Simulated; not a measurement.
# Na2Gd2S4, PBE: a self-consistent calculation at fixed positions

Program: an electronic-structure code (development build), plane waves with its own PAW datasets. The cell is strained, with displaced atoms. It was generated, and needn't be a real material.

## Input

Lengths are in Å, energies in eV and positions fractional. Keys for the starting density, mixing and convergence are left out.

```yaml
crystal:
  lattice:
    - [6.221143, 3.593695, -0.000242]
    - [-2.07403, 3.594241, 8.5e-05]
    - [2.073444, 1.197901, 6.862117]
  atoms:
    - { symbol: Na, position: [0.027597, 0.008376, 0.9872] }
    - { symbol: Na, position: [0.505263, 0.572447, 0.016388] }
    - { symbol: Gd, position: [0.013637, 0.516046, 0.498896] }
    - { symbol: Gd, position: [0.487577, 0.971405, 0.496739] }
    - { symbol: S, position: [0.248556, 0.490784, 0.711442] }
    - { symbol: S, position: [0.746441, 0.964533, 0.757555] }
    - { symbol: S, position: [0.242613, 0.007418, 0.280226] }
    - { symbol: S, position: [0.722689, 0.466, 0.258107] }
kpoints:
  mp_grid: { grid: [3, 4, 3], shift: [0.0, 0.5, 0.0] }
magnetization:
  spin_polarized: false
scf:
  occupations: { method: fermi_dirac }
  lower_state_search: "off"
hamiltonian:
  pseudopotentials: { kind: paw }
  xc: pbe
basis:
  ecutwfc: 420
```

## Result

- Free energy: -25244.6066 eV per cell, -3155.5758 eV per atom (its zero depends on the PAW datasets)
- Energy extrapolated to zero smearing: -25243.7616 eV per cell
- Valence electrons: 78
- k-points at the start of the run: 18
- Spin: not polarised

Electrons near each atom are the smooth valence density's integral over a sphere (radii in Å: Na 1.40, Gd 1.40, S 1.32). The spheres may overlap, only waves up to 11 Å⁻¹ are summed, and the values aren't ionic charges.

| Atom | Electrons |
|---|---|
| Na 1 | 8.19 |
| Na 2 | 8.27 |
| Gd 3 | 15.74 |
| Gd 4 | 15.74 |
| S 5 | 5.37 |
| S 6 | 5.24 |
| S 7 | 5.36 |
| S 8 | 5.26 |

Long-wave Fourier components of the smooth valence density, as its integral over the cell times exp(-iG·r), in electrons:

| h k l | d, Å | Re | Im |
|---|---|---|---|
| 0 0 1 | 6.862 | -17.4 | -0.66 |
| 1 0 0 | 6.783 | -0.88 | -3.69 |
| 1 0 1 | 5.891 | -0.15 | 5.79 |
| 1 0 -1 | 4.184 | -0.08 | 0.90 |
| 0 1 0 | 4.150 | 0.59 | 6.17 |
| 1 0 2 | 3.572 | -0.28 | -1.30 |
| 0 1 1 | 3.551 | 0.29 | 0.57 |
| 0 1 -1 | 3.551 | 2.44 | -1.50 |
| 1 1 0 | 3.541 | -9.75 | -5.59 |
| 1 -1 0 | 3.539 | -9.15 | 3.01 |
| 2 0 1 | 3.539 | -9.34 | -3.22 |
| 0 0 2 | 3.431 | 24.5 | 0.67 |
| 1 1 1 | 3.393 | 22.6 | -5.92 |
| 1 -1 1 | 3.392 | 23.8 | 2.03 |

This state isn't known to be the ground state.
